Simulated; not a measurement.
# Ni4Sc2, a composed functional: a self-consistent calculation at fixed positions

Program: an electronic-structure code (development build), plane waves with its own PAW datasets. The cell is disordered. It was generated, and needn't be a real material.

## Input

Lengths are in Å, energies in eV and positions fractional. Keys for the starting density, mixing and convergence are left out.

```yaml
crystal:
  lattice:
    - [4.767835, -0.278745, -0.234196]
    - [0.574209, 4.613446, -0.470647]
    - [1.020698, 1.620016, 3.602816]
  atoms:
    - { symbol: Ni, position: [0.978352, 0.561075, 0.457938] }
    - { symbol: Ni, position: [0.774249, 0.148216, 0.070241] }
    - { symbol: Ni, position: [0.201387, 0.249314, 0.161787] }
    - { symbol: Ni, position: [0.770391, 0.930941, 0.65511] }
    - { symbol: Sc, position: [0.475868, 0.407754, 0.541809] }
    - { symbol: Sc, position: [0.245133, 0.833214, 0.855869] }
kpoints:
  mp_grid: { grid: [4, 4, 5], shift: [0.0, 0.0, 0.0] }
magnetization:
  spin_polarized: false
scf:
  occupations: { method: fermi_dirac }
  lower_state_search: "off"
hamiltonian:
  pseudopotentials: { kind: paw }
  xc: { exchange: r2scan, correlation: pbe }
basis:
  ecutwfc: 500
```

## Result

- Free energy: -27658.7145 eV per cell, -4609.7857 eV per atom (its zero depends on the PAW datasets)
- Energy extrapolated to zero smearing: -27658.6351 eV per cell
- Valence electrons: 94
- k-points at the start of the run: 42
- Spin: not polarised

Electrons near each atom are the smooth valence density's integral over a sphere (radii in Å: Ni 1.38, Sc 1.40). The spheres may overlap, only waves up to 11 Å⁻¹ are summed, and the values aren't ionic charges.

| Atom | Electrons |
|---|---|
| Ni 1 | 17.88 |
| Ni 2 | 17.83 |
| Ni 3 | 17.96 |
| Ni 4 | 17.99 |
| Sc 5 | 9.92 |
| Sc 6 | 9.84 |

Long-wave Fourier components of the smooth valence density, as the integral over the cell of the density times exp(-iG·r), in electrons:

| h k l | d, Å | Re | Im |
|---|---|---|---|
| 1 0 0 | 4.701 | 16.9 | 8.77 |
| 0 1 0 | 4.405 | 6.34 | -13.3 |
| 0 0 1 | 3.790 | -4.00 | -2.80 |
| 0 1 1 | 3.493 | -3.41 | -7.45 |
| 1 0 1 | 3.231 | -14.9 | -15.6 |
| 1 1 0 | 3.229 | -8.13 | 20.7 |
| 1 -1 0 | 3.199 | -0.79 | 12.8 |
| 1 1 1 | 3.054 | 8.71 | -1.32 |
| 1 0 -1 | 2.732 | 6.63 | 0.93 |
| 1 -1 -1 | 2.607 | -1.97 | 11.0 |
| 0 1 -1 | 2.497 | 37.9 | -27.1 |
| 2 0 0 | 2.350 | -21.3 | 3.97 |
| 1 -1 1 | 2.309 | -2.70 | 9.45 |
| 0 2 1 | 2.251 | -42.8 | 4.88 |

This state isn't known to be the ground state. Spin polarisation was switched off, and a magnetic state may lie much lower.
